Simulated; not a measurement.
# Ho2Bi2O6, PBE: a self-consistent calculation at fixed positions

Program: an electronic-structure code (development build), plane waves with its own PAW datasets. The cell is a known structure type with other elements put in, at an estimated volume. It was generated, and needn't be a real material.

## Input

Lengths are in Å, energies in eV and positions fractional. Keys for the starting density, mixing and convergence are left out.

```yaml
crystal:
  lattice:
    - [2.73554832, 4.73810878, 0.0]
    - [-2.73554832, 4.73810878, 0.0]
    - [0.0, -3.15873554, 5.48107776]
  atoms:
    - { symbol: Ho, position: [0.6391, 0.6391, 0.9173] }
    - { symbol: Ho, position: [0.3609, 0.3609, 0.0827] }
    - { symbol: Bi, position: [0.83904, 0.83904, 0.51712] }
    - { symbol: Bi, position: [0.16096, 0.16096, 0.48288] }
    - { symbol: O, position: [0.8099, 0.0413, 0.2914] }
    - { symbol: O, position: [0.4402, 0.8099, 0.2914] }
    - { symbol: O, position: [0.0413, 0.4402, 0.2914] }
    - { symbol: O, position: [0.1901, 0.9587, 0.7086] }
    - { symbol: O, position: [0.5598, 0.1901, 0.7086] }
    - { symbol: O, position: [0.9587, 0.5598, 0.7086] }
kpoints:
  mp_grid: { grid: [4, 4, 4], shift: [0.0, 0.0, 0.0] }
magnetization:
  spin_polarized: true
scf:
  occupations: { method: fermi_dirac }
hamiltonian:
  pseudopotentials: { kind: paw }
  xc: pbe
basis:
  ecutwfc: 420
```

## Result

- Free energy: -50834.0810 eV per cell, -5083.4081 eV per atom (its zero depends on the PAW datasets)
- Energy extrapolated to zero smearing: -50833.9536 eV per cell
- Valence electrons: 108
- k-points at the start of the run: 14
- Spin: collinear
- Total spin moment of the cell: about 6.6 μB

Electrons near each atom are the smooth valence density's integral over a sphere (radii in Å: Ho 1.40, Bi 1.40, O 0.95). The spheres may overlap, only waves up to 11 Å⁻¹ are summed, and the values aren't ionic charges. The spin moments are the program's own, from other spheres that don't overlap.

| Atom | Electrons | Spin moment, μB |
|---|---|---|
| Ho 1 | 18.97 | 3.28 |
| Ho 2 | 18.97 | 3.28 |
| Bi 3 | 13.61 | 0.00 |
| Bi 4 | 13.61 | 0.00 |
| O 5 | 5.80 | 0.00 |
| O 6 | 5.80 | 0.00 |
| O 7 | 5.80 | 0.00 |
| O 8 | 5.80 | 0.00 |
| O 9 | 5.80 | 0.00 |
| O 10 | 5.80 | 0.00 |

Long-wave Fourier components of the smooth valence density, as its integral over the cell times exp(-iG·r), in electrons:

| h k l | d, Å | Re | Im |
|---|---|---|---|
| 0 0 1 | 5.481 | -1.20 | 0.00 |
| 1 0 0 | 4.553 | -5.67 | 0.00 |
| 0 1 0 | 4.553 | -5.67 | 0.00 |
| 1 1 -1 | 4.553 | -5.67 | 0.00 |
| 1 0 -1 | 4.105 | -18.8 | 0.00 |
| 0 1 -1 | 4.105 | -18.8 | 0.00 |
| 1 1 0 | 4.105 | -18.8 | 0.00 |
| 0 1 1 | 3.105 | -34.4 | 0.00 |
| 1 0 1 | 3.105 | -34.4 | 0.00 |
| 1 1 -2 | 3.105 | -34.4 | 0.00 |
| 0 0 2 | 2.740 | 4.76 | 0.00 |
| 1 2 -1 | 2.736 | 28.1 | 0.00 |
| 1 -1 0 | 2.736 | 28.1 | 0.00 |
| 2 1 -1 | 2.736 | 28.1 | 0.00 |

This state isn't known to be the ground state. An open f shell has many self-consistent states, and a run often ends in a higher one.
